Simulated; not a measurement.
# Rh8Ga4I4, r2SCAN: a self-consistent calculation at fixed positions

Program: an electronic-structure code (development build), plane waves with its own PAW datasets. The cell is a known structure type with other elements put in, at an estimated volume. It was generated, and needn't be a real material.

## Input

Lengths are in Å, energies in eV and positions fractional. Keys for the starting density, mixing and convergence are left out.

```yaml
crystal:
  lattice:
    - [6.334329, 0.0, 0.0]
    - [0.0, 6.334329, 0.0]
    - [0.0, 0.0, 8.03892]
  atoms:
    - { symbol: Rh, position: [0.0, 0.5, 0.0] }
    - { symbol: Rh, position: [0.0, 0.5, 0.5] }
    - { symbol: Rh, position: [0.5, 0.0, 0.0] }
    - { symbol: Rh, position: [0.5, 0.0, 0.5] }
    - { symbol: Ga, position: [0.25, 0.25, 0.25] }
    - { symbol: Ga, position: [0.25, 0.75, 0.75] }
    - { symbol: Ga, position: [0.75, 0.75, 0.25] }
    - { symbol: Ga, position: [0.75, 0.25, 0.75] }
    - { symbol: I, position: [0.25, 0.25, 0.75] }
    - { symbol: I, position: [0.25, 0.75, 0.25] }
    - { symbol: I, position: [0.75, 0.75, 0.75] }
    - { symbol: I, position: [0.75, 0.25, 0.25] }
    - { symbol: Rh, position: [0.0, 0.0, 0.0] }
    - { symbol: Rh, position: [0.5, 0.5, 0.5] }
    - { symbol: Rh, position: [0.5, 0.5, 0.0] }
    - { symbol: Rh, position: [0.0, 0.0, 0.5] }
kpoints:
  mp_grid: { grid: [3, 3, 3], shift: [0.5, 0.5, 0.5] }
magnetization:
  spin_polarized: false
scf:
  occupations: { method: fermi_dirac, width: 0.0349 }
  lower_state_search: "off"
hamiltonian:
  pseudopotentials: { kind: paw }
  xc: r2scan
basis:
  ecutwfc: 500
```

## Result

- Free energy: -96585.9821 eV per cell, -6036.6239 eV per atom (its zero depends on the PAW datasets)
- Energy extrapolated to zero smearing: -96585.9396 eV per cell
- Valence electrons: 256
- k-points at the start of the run: 6
- Spin: not polarised

Electrons near each atom are the smooth valence density's integral over a sphere (radii in Å: Rh 1.40, Ga 1.40, I 1.40). The spheres may overlap, only waves up to 11 Å⁻¹ are summed, and the values aren't ionic charges.

| Atom | Electrons |
|---|---|
| Rh 1 | 15.98 |
| Rh 2 | 15.98 |
| Rh 3 | 15.98 |
| Rh 4 | 15.98 |
| Ga 5 | 11.72 |
| Ga 6 | 11.72 |
| Ga 7 | 11.72 |
| Ga 8 | 11.72 |
| I 9 | 15.03 |
| I 10 | 15.03 |
| I 11 | 15.03 |
| I 12 | 15.03 |
| Rh 13 | 15.98 |
| Rh 14 | 15.98 |
| Rh 15 | 15.98 |
| Rh 16 | 15.98 |

Long-wave Fourier components of the smooth valence density, as its integral over the cell times exp(-iG·r), in electrons:

| h k l | d, Å | Re | Im |
|---|---|---|---|
| 0 0 2 | 4.019 | 13.6 | 0.00 |
| 1 1 1 | 3.913 | 0.00 | -7.47 |
| 1 1 -1 | 3.913 | 0.00 | 7.47 |
| 1 -1 1 | 3.913 | 0.00 | 7.47 |
| 1 -1 -1 | 3.913 | 0.00 | -7.47 |
| 0 2 0 | 3.167 | 10.5 | 0.00 |
| 2 0 0 | 3.167 | 10.5 | 0.00 |
| 0 2 2 | 2.488 | 137 | 0.00 |
| 0 2 -2 | 2.488 | 137 | 0.00 |
| 2 0 2 | 2.488 | 137 | 0.00 |
| 2 0 -2 | 2.488 | 137 | 0.00 |
| 1 1 3 | 2.300 | 0.00 | 0.38 |
| 1 1 -3 | 2.300 | 0.00 | -0.38 |

This state isn't known to be the ground state.
